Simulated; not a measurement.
# PbNiF6, PBE with spin-orbit coupling: a self-consistent calculation at fixed positions

Program: an electronic-structure code (development build), plane waves with its own PAW datasets. The cell is strained, with displaced atoms. It was generated, and needn't be a real material.

## Input

Lengths are in Å, energies in eV and positions fractional. Keys for the starting density, mixing and convergence are left out.

```yaml
crystal:
  lattice:
    - [2.725874, 4.654855, 0.007459]
    - [-2.429805, 4.483919, 0.083893]
    - [-0.167153, -2.999013, 4.468825]
  atoms:
    - { symbol: Pb, position: [0.51556, 0.505525, 0.500783] }
    - { symbol: Ni, position: [0.991642, 0.018012, 0.009864], spin: 2, spin_axis: [0.50533, 0.86293, 0.00138] }
    - { symbol: F, position: [0.239201, 0.606145, 0.776367] }
    - { symbol: F, position: [0.925891, 0.242304, 0.728122] }
    - { symbol: F, position: [0.642916, 0.921195, 0.776649] }
    - { symbol: F, position: [0.74226, 0.417844, 0.251495] }
    - { symbol: F, position: [0.096637, 0.77389, 0.279044] }
    - { symbol: F, position: [0.362825, 0.083244, 0.2348] }
kpoints:
  mp_grid: { grid: [4, 4, 4], shift: [0.0, 0.5, 0.5] }
magnetization:
  noncollinear: true
  spin_orbit: true
scf:
  occupations: { method: cold, width: 0.1661 }
hamiltonian:
  pseudopotentials: { kind: paw_fr }
  xc: pbe
basis:
  ecutwfc: 420
```

## Result

- Free energy: -22632.1859 eV per cell, -2829.0232 eV per atom (its zero depends on the PAW datasets)
- Energy extrapolated to zero smearing: -22632.1859 eV per cell
- Valence electrons: 74
- k-points at the start of the run: 64
- Spin: spinor wavefunctions
- Total spin moment of the cell: about (0.6, 1.6, 0.9) μB

Electrons near each atom are the smooth valence density's integral over a sphere (radii in Å: Pb 1.40, Ni 1.38, F 0.96). The spheres may overlap, only waves up to 11 Å⁻¹ are summed, and the values aren't ionic charges. The spin moments are the program's own, under a smooth weight round each atom that overlaps its neighbours', so an atom can show some of a neighbour's spin and they needn't add up to the total.

| Atom | Electrons | Spin moment (x, y, z), μB |
|---|---|---|
| Pb 1 | 12.19 | 0.00, 0.01, 0.01 |
| Ni 2 | 17.88 | 0.52, 1.33, 0.76 |
| F 3 | 6.64 | 0.04, 0.09, 0.05 |
| F 4 | 6.71 | 0.03, 0.07, 0.04 |
| F 5 | 6.72 | 0.04, 0.11, 0.07 |
| F 6 | 6.73 | 0.03, 0.07, 0.04 |
| F 7 | 6.71 | 0.03, 0.08, 0.05 |
| F 8 | 6.69 | 0.04, 0.11, 0.06 |

Long-wave Fourier components of the smooth valence density, as its integral over the cell times exp(-iG·r), in electrons:

| h k l | d, Å | Re | Im |
|---|---|---|---|
| 0 0 1 | 4.497 | 6.03 | -0.97 |
| 1 0 0 | 4.343 | 8.38 | 1.08 |
| 1 1 -1 | 4.292 | 8.50 | 3.10 |
| 0 1 0 | 4.194 | 7.24 | -0.79 |
| 1 0 -1 | 3.838 | 24.2 | -0.98 |
| 1 1 0 | 3.818 | 25.9 | -2.66 |
| 0 1 -1 | 3.602 | 24.0 | -0.40 |
| 0 1 1 | 2.717 | 19.1 | -1.98 |
| 1 0 1 | 2.701 | 14.2 | -0.02 |
| 2 1 -1 | 2.697 | -0.27 | -0.38 |
| 1 1 -2 | 2.684 | 22.0 | -0.01 |
| 1 -1 0 | 2.573 | 6.95 | 0.99 |
| 1 2 -1 | 2.545 | 6.02 | -1.53 |
| 1 0 -2 | 2.346 | 3.01 | 2.82 |

This state isn't known to be the ground state.
